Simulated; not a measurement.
# Cs3EuNb2O9, a composed functional +U: a self-consistent calculation at fixed positions

Program: an electronic-structure code (development build), plane waves with its own PAW datasets. The cell is a known structure type with other elements put in, at an estimated volume. It was generated, and needn't be a real material.

## Input

Lengths are in Å, energies in eV and positions fractional. Keys for the starting density, mixing and convergence are left out.

```yaml
crystal:
  lattice:
    - [6.203662, 0.0, 0.0]
    - [-3.101831, 5.372532, 0.0]
    - [0.0, 0.0, 7.613135]
  atoms:
    - { symbol: Cs, position: [0.33333, 0.66667, 0.66814] }
    - { symbol: Cs, position: [0.66667, 0.33333, 0.33186] }
    - { symbol: Cs, position: [0.0, 0.0, 0.0] }
    - { symbol: Eu, position: [0.0, 0.0, 0.5] }
    - { symbol: Nb, position: [0.33333, 0.66667, 0.17921] }
    - { symbol: Nb, position: [0.66667, 0.33333, 0.82079] }
    - { symbol: O, position: [0.5, 0.0, 0.0] }
    - { symbol: O, position: [0.0, 0.5, 0.0] }
    - { symbol: O, position: [0.5, 0.5, 0.0] }
    - { symbol: O, position: [0.17061, 0.34122, 0.3257] }
    - { symbol: O, position: [0.65878, 0.82939, 0.3257] }
    - { symbol: O, position: [0.17061, 0.82939, 0.3257] }
    - { symbol: O, position: [0.34122, 0.17061, 0.6743] }
    - { symbol: O, position: [0.82939, 0.65878, 0.6743] }
    - { symbol: O, position: [0.82939, 0.17061, 0.6743] }
kpoints:
  mp_grid: { grid: [4, 4, 3], shift: [0.0, 0.0, 0.0] }
magnetization:
  spin_polarized: false
scf:
  occupations: { method: fermi_dirac, width: 0.1438 }
hamiltonian:
  pseudopotentials: { kind: paw }
  xc: { exchange: { slater: 0.83, rpbe: 0.17 }, correlation: pbesol }
  hubbard: { projectors: atomic, sites: [{ species: Eu, l: f, u_eff: 2.67 }] }
basis:
  ecutwfc: 420
```

## Result

- Free energy: -38868.6042 eV per cell, -2591.2403 eV per atom (its zero depends on the PAW datasets)
- Energy extrapolated to zero smearing: -38868.2315 eV per cell
- Valence electrons: 124
- k-points at the start of the run: 9
- Spin: not polarised

Electrons near each atom are the smooth valence density's integral over a sphere (radii in Å: Cs 1.40, Eu 1.40, Nb 1.40, O 0.95). The spheres may overlap, only waves up to 11 Å⁻¹ are summed, and the values aren't ionic charges.

| Atom | Electrons |
|---|---|
| Cs 1 | 6.70 |
| Cs 2 | 6.70 |
| Cs 3 | 6.70 |
| Eu 4 | 14.86 |
| Nb 5 | 11.17 |
| Nb 6 | 11.17 |
| O 7 | 5.46 |
| O 8 | 5.46 |
| O 9 | 5.46 |
| O 10 | 5.54 |
| O 11 | 5.54 |
| O 12 | 5.54 |
| O 13 | 5.54 |
| O 14 | 5.54 |
| O 15 | 5.54 |

Eigenvalues of the Hubbard occupation matrices (for one spin):

- Eu 4 4f: 0.00 0.10 0.10 0.11 0.94 0.94 0.94

Long-wave Fourier components of the smooth valence density, as its integral over the cell times exp(-iG·r), in electrons:

| h k l | d, Å | Re | Im |
|---|---|---|---|
| 0 0 1 | 7.613 | -3.76 | 0.00 |
| 0 1 0 | 5.372 | 2.65 | 0.00 |
| 1 0 0 | 5.372 | 2.65 | 0.00 |
| 1 -1 0 | 5.372 | 2.65 | 0.00 |
| 0 1 1 | 4.390 | -0.94 | 0.00 |
| 0 1 -1 | 4.390 | -30.5 | 0.00 |
| 1 0 1 | 4.390 | -30.5 | 0.00 |
| 1 0 -1 | 4.390 | -0.94 | 0.00 |
| 1 -1 1 | 4.390 | -0.94 | 0.00 |
| 1 -1 -1 | 4.390 | -30.5 | 0.00 |
| 0 0 2 | 3.807 | -1.51 | 0.00 |
| 0 1 2 | 3.106 | 19.2 | 0.00 |
| 0 1 -2 | 3.106 | 5.20 | 0.00 |
| 1 0 2 | 3.106 | 5.20 | 0.00 |

This state isn't known to be the ground state.
